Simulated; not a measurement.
# Ca2Ti2Si2O10, a composed functional: a self-consistent calculation at fixed positions

Program: an electronic-structure code (development build), plane waves with its own PAW datasets. The cell matches entry 9000923 of the Crystallography Open Database, at 1.027 times its volume per atom.

## Input

Lengths are in Å, energies in eV and positions fractional. Keys for the starting density, mixing and convergence are left out.

```yaml
crystal:
  lattice:
    - [-7.11342134, 0.0, 0.0]
    - [-1.3365261, -4.37954685, 3.0160402]
    - [-1.3365261, 4.37954685, 3.0160402]
  atoms:
    - { symbol: Ca, position: [0.75, 0.8328, 0.1672] }
    - { symbol: Ca, position: [0.25, 0.1672, 0.8328] }
    - { symbol: Ti, position: [0.5, 0.5, 0.5] }
    - { symbol: Ti, position: [0.0, 0.5, 0.5] }
    - { symbol: Si, position: [0.25, 0.8169, 0.1831] }
    - { symbol: Si, position: [0.75, 0.1831, 0.8169] }
    - { symbol: O, position: [0.25, 0.4286, 0.5714] }
    - { symbol: O, position: [0.75, 0.5714, 0.4286] }
    - { symbol: O, position: [0.0902, 0.1191, 0.2519] }
    - { symbol: O, position: [0.4098, 0.7481, 0.8809] }
    - { symbol: O, position: [0.9098, 0.8809, 0.7481] }
    - { symbol: O, position: [0.5902, 0.2519, 0.1191] }
    - { symbol: O, position: [0.6182, 0.1867, 0.6081] }
    - { symbol: O, position: [0.8818, 0.3919, 0.8133] }
    - { symbol: O, position: [0.3818, 0.8133, 0.3919] }
    - { symbol: O, position: [0.1182, 0.6081, 0.1867] }
kpoints:
  mp_grid: { grid: [3, 4, 4], shift: [0.5, 0.0, 0.0] }
magnetization:
  spin_polarized: false
scf:
  occupations: { method: fermi_dirac }
  lower_state_search: "off"
hamiltonian:
  pseudopotentials: { kind: paw }
  xc:
    exchange: { pbe: { weight: 1.0, kappa: 0.503, mu: 0.113 } }
    correlation: pbe
basis:
  ecutwfc: 420
```

## Result

- Free energy: -15339.0873 eV per cell, -958.6930 eV per atom (its zero depends on the PAW datasets)
- Energy extrapolated to zero smearing: -15339.0873 eV per cell
- Valence electrons: 112
- k-points at the start of the run: 17
- Spin: not polarised

Electrons near each atom are the smooth valence density's integral over a sphere (radii in Å: Ca 1.40, Ti 1.40, Si 1.40, O 0.95). The spheres may overlap, only waves up to 11 Å⁻¹ are summed, and the values aren't ionic charges.

| Atom | Electrons |
|---|---|
| Ca 1 | 8.52 |
| Ca 2 | 8.52 |
| Ti 3 | 11.91 |
| Ti 4 | 11.91 |
| Si 5 | 6.96 |
| Si 6 | 6.96 |
| O 7 | 5.73 |
| O 8 | 5.73 |
| O 9 | 5.80 |
| O 10 | 5.80 |
| O 11 | 5.80 |
| O 12 | 5.80 |
| O 13 | 5.81 |
| O 14 | 5.81 |
| O 15 | 5.81 |
| O 16 | 5.81 |

Long-wave Fourier components of the smooth valence density, as its integral over the cell times exp(-iG·r), in electrons:

| h k l | d, Å | Re | Im |
|---|---|---|---|
| 0 0 1 | 4.968 | -15.8 | 0.00 |
| 0 1 0 | 4.968 | -15.8 | 0.00 |
| 1 0 1 | 4.794 | 3.07 | 0.00 |
| 1 1 0 | 4.794 | -3.07 | 0.00 |
| 0 1 -1 | 4.380 | 10.3 | 0.00 |
| 1 1 -1 | 3.633 | 0.41 | 0.00 |
| 1 -1 1 | 3.633 | -0.41 | 0.00 |
| 1 0 -1 | 3.434 | 1.45 | 0.00 |
| 1 -1 0 | 3.434 | -1.45 | 0.00 |
| 2 0 1 | 3.265 | -28.1 | 0.00 |
| 2 1 0 | 3.265 | -28.1 | 0.00 |
| 2 0 0 | 3.252 | 0.85 | 0.00 |
| 0 1 1 | 3.016 | 29.0 | 0.00 |
| 2 1 1 | 2.864 | -6.96 | 0.00 |

This state isn't known to be the ground state.
